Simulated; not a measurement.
# Ge2Gd2Cu2, a composed functional: a self-consistent calculation at fixed positions

Program: an electronic-structure code (development build), plane waves with its own PAW datasets. The cell is a known structure type with other elements put in, at an estimated volume. It was generated, and needn't be a real material.

## Input

Lengths are in Å, energies in eV and positions fractional. Keys for the starting density, mixing and convergence are left out.

```yaml
crystal:
  lattice:
    - [2.121393, 3.674358, 0.0]
    - [-2.121393, 3.674358, 0.0]
    - [0.0, 0.0, 7.800472]
  atoms:
    - { symbol: Ge, position: [0.3333, 0.3334, 0.25] }
    - { symbol: Ge, position: [0.6666, 0.6667, 0.75] }
    - { symbol: Gd, position: [0.0, 0.0, 0.0] }
    - { symbol: Gd, position: [0.0, 0.0, 0.5] }
    - { symbol: Cu, position: [0.3333, 0.3334, 0.75] }
    - { symbol: Cu, position: [0.6666, 0.6667, 0.25] }
kpoints:
  mp_grid: { grid: [5, 5, 3], shift: [0.0, 0.0, 0.5] }
magnetization:
  spin_polarized: false
scf:
  occupations: { method: fermi_dirac }
  lower_state_search: standard
hamiltonian:
  pseudopotentials: { kind: paw }
  xc: { exchange: r2scan, correlation: pbe }
basis:
  ecutwfc: 500
```

## Result

- Free energy: -40544.1949 eV per cell, -6757.3658 eV per atom (its zero depends on the PAW datasets)
- Energy extrapolated to zero smearing: -40544.0387 eV per cell
- Valence electrons: 102
- k-points at the start of the run: 38 (the crystal's symmetry wasn't imposed)
- Spin: not polarised

Electrons near each atom are the smooth valence density's integral over a sphere (radii in Å: Ge 1.40, Gd 1.40, Cu 1.40). The spheres may overlap, only waves up to 11 Å⁻¹ are summed, and the values aren't ionic charges.

| Atom | Electrons |
|---|---|
| Ge 1 | 13.20 |
| Ge 2 | 13.20 |
| Gd 3 | 15.86 |
| Gd 4 | 15.86 |
| Cu 5 | 18.69 |
| Cu 6 | 18.69 |

Long-wave Fourier components of the smooth valence density, as the integral over the cell of the density times exp(-iG·r), in electrons:

| h k l | d, Å | Re | Im |
|---|---|---|---|
| 0 0 2 | 3.900 | -29.0 | 0.00 |
| 0 1 0 | 3.674 | -2.24 | 0.01 |
| 1 0 0 | 3.674 | -2.24 | -0.01 |
| 1 1 0 | 3.674 | -2.22 | 0.00 |
| 0 1 1 | 3.324 | 8.51 | 0.00 |
| 0 1 -1 | 3.324 | -8.51 | 0.00 |
| 1 0 1 | 3.324 | 8.51 | 0.00 |
| 1 0 -1 | 3.324 | -8.51 | 0.00 |
| 1 1 1 | 3.324 | -8.52 | 0.00 |
| 1 1 -1 | 3.324 | 8.52 | 0.00 |
| 0 1 2 | 2.675 | 41.8 | -0.01 |
| 0 1 -2 | 2.675 | 41.8 | -0.01 |
| 1 0 2 | 2.675 | 41.8 | 0.01 |
| 1 0 -2 | 2.675 | 41.8 | 0.01 |

This state isn't known to be the ground state. Spin polarisation was switched off, and a magnetic state may lie much lower.
